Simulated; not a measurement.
# Bi4La2Au2, PBE: a self-consistent calculation at fixed positions

Program: an electronic-structure code (development build), plane waves with its own PAW datasets. The cell is strained, with displaced atoms. It was generated, and needn't be a real material.

## Input

Lengths are in Å, energies in eV and positions fractional. Keys for the starting density, mixing and convergence are left out.

```yaml
crystal:
  lattice:
    - [4.682105, 8.7e-05, 0.004737]
    - [8.7e-05, 4.716848, -0.011431]
    - [0.010181, -0.024568, 10.111593]
  atoms:
    - { symbol: Bi, position: [0.240914, 0.241027, 0.844886] }
    - { symbol: Bi, position: [0.778133, 0.729859, 0.189036] }
    - { symbol: La, position: [0.794491, 0.716748, 0.749451] }
    - { symbol: La, position: [0.247855, 0.212978, 0.234389] }
    - { symbol: Bi, position: [0.795658, 0.288209, 0.498612] }
    - { symbol: Bi, position: [0.25699, 0.789638, 0.462023] }
    - { symbol: Au, position: [0.822801, 0.289759, 0.9609] }
    - { symbol: Au, position: [0.267384, 0.843496, 0.00432] }
kpoints:
  mp_grid: { grid: [4, 4, 2], shift: [0.5, 0.0, 0.0] }
magnetization:
  spin_polarized: false
scf:
  occupations: { method: fermi_dirac }
  lower_state_search: "off"
hamiltonian:
  pseudopotentials: { kind: paw }
  xc: pbe
basis:
  ecutwfc: 420
```

## Result

- Free energy: -88387.0490 eV per cell, -11048.3811 eV per atom (its zero depends on the PAW datasets)
- Energy extrapolated to zero smearing: -88386.9906 eV per cell
- Valence electrons: 120
- k-points at the start of the run: 16
- Spin: not polarised

Electrons near each atom are the smooth valence density's integral over a sphere (radii in Å: Bi 1.40, La 1.40, Au 1.40). The spheres may overlap, only waves up to 11 Å⁻¹ are summed, and the values aren't ionic charges.

| Atom | Electrons |
|---|---|
| Bi 1 | 13.33 |
| Bi 2 | 12.91 |
| La 3 | 8.22 |
| La 4 | 8.29 |
| Bi 5 | 12.88 |
| Bi 6 | 12.89 |
| Au 7 | 18.15 |
| Au 8 | 18.00 |

Long-wave Fourier components of the smooth valence density, as its integral over the cell times exp(-iG·r), in electrons:

| h k l | d, Å | Re | Im |
|---|---|---|---|
| 0 0 1 | 10.111 | 22.1 | -0.91 |
| 0 0 2 | 5.056 | 24.5 | 13.4 |
| 0 1 0 | 4.717 | 4.24 | -2.22 |
| 1 0 0 | 4.682 | 12.5 | -2.39 |
| 0 1 -1 | 4.283 | -7.82 | -1.06 |
| 0 1 1 | 4.267 | 17.1 | -6.67 |
| 1 0 1 | 4.252 | 3.28 | -2.22 |
| 1 0 -1 | 4.245 | 3.13 | -6.49 |
| 0 1 -2 | 3.457 | -11.7 | -4.58 |
| 0 1 2 | 3.441 | 21.1 | -4.34 |
| 1 0 2 | 3.439 | 14.4 | -2.91 |
| 1 0 -2 | 3.432 | -8.23 | -6.96 |
| 0 0 3 | 3.370 | -11.3 | 7.02 |
| 1 1 0 | 3.323 | 8.81 | -24.9 |

This state isn't known to be the ground state.
